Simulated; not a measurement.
# Lu2Si2Al, a composed functional: a self-consistent calculation at fixed positions

Program: an electronic-structure code (development build), plane waves with its own PAW datasets. The cell is a known structure type with other elements put in, at an estimated volume, with no exact symmetry. It was generated, and needn't be a real material.

## Input

Lengths are in Å, energies in eV and positions fractional. Keys for the starting density, mixing and convergence are left out.

```yaml
crystal:
  lattice:
    - [-0.02131913, -0.00161484, 4.04405906]
    - [4.18998226, -2.87510934, 2.00075042]
    - [4.20975341, 2.87280763, -2.04559414]
  atoms:
    - { symbol: Lu, position: [0.514804, 0.703365, 0.718888] }
    - { symbol: Lu, position: [0.497708, 0.291677, 0.291814] }
    - { symbol: Si, position: [0.815394, 0.710178, 0.313198] }
    - { symbol: Si, position: [0.226023, 0.284842, 0.705805] }
    - { symbol: Al, position: [0.997412, 0.00532, 0.004419] }
kpoints:
  mp_grid: { grid: [5, 4, 4], shift: [0.0, 0.5, 0.0] }
magnetization:
  spin_polarized: false
scf:
  occupations: { method: fermi_dirac }
  lower_state_search: "off"
hamiltonian:
  pseudopotentials: { kind: paw }
  xc:
    exchange: { pbe: { weight: 1.0, kappa: 0.678, mu: 0.2163 } }
    correlation: lyp
basis:
  ecutwfc: 420
```

## Result

- Free energy: -31234.7183 eV per cell, -6246.9437 eV per atom (its zero depends on the PAW datasets)
- Energy extrapolated to zero smearing: -31234.6830 eV per cell
- Valence electrons: 61
- k-points at the start of the run: 40
- Spin: not polarised

Electrons near each atom are the smooth valence density's integral over a sphere (radii in Å: Lu 1.40, Si 1.40, Al 1.40). The spheres may overlap, only waves up to 11 Å⁻¹ are summed, and the values aren't ionic charges.

| Atom | Electrons |
|---|---|
| Lu 1 | 22.95 |
| Lu 2 | 22.95 |
| Si 3 | 3.57 |
| Si 4 | 3.59 |
| Al 5 | 2.15 |

Long-wave Fourier components of the smooth valence density, as its integral over the cell times exp(-iG·r), in electrons:

| h k l | d, Å | Re | Im |
|---|---|---|---|
| 0 1 0 | 4.744 | -11.1 | -0.25 |
| 0 0 1 | 4.741 | -9.60 | 0.37 |
| 0 1 1 | 4.200 | -29.7 | 0.36 |
| 1 0 -1 | 3.659 | 8.11 | 0.25 |
| 1 1 0 | 3.629 | 5.95 | 0.20 |
| 1 1 -1 | 3.308 | -34.6 | -0.40 |
| 1 0 0 | 3.306 | -34.6 | 1.33 |
| 0 1 -1 | 2.873 | 32.1 | 1.50 |
| 1 0 -2 | 2.609 | 28.1 | 0.78 |
| 1 -1 -1 | 2.609 | 27.0 | -0.57 |
| 1 2 0 | 2.588 | 27.8 | -0.26 |
| 1 1 1 | 2.586 | 28.7 | -1.71 |
| 0 2 1 | 2.518 | 21.5 | -0.07 |
| 0 1 2 | 2.516 | 20.1 | -1.02 |

This state isn't known to be the ground state.
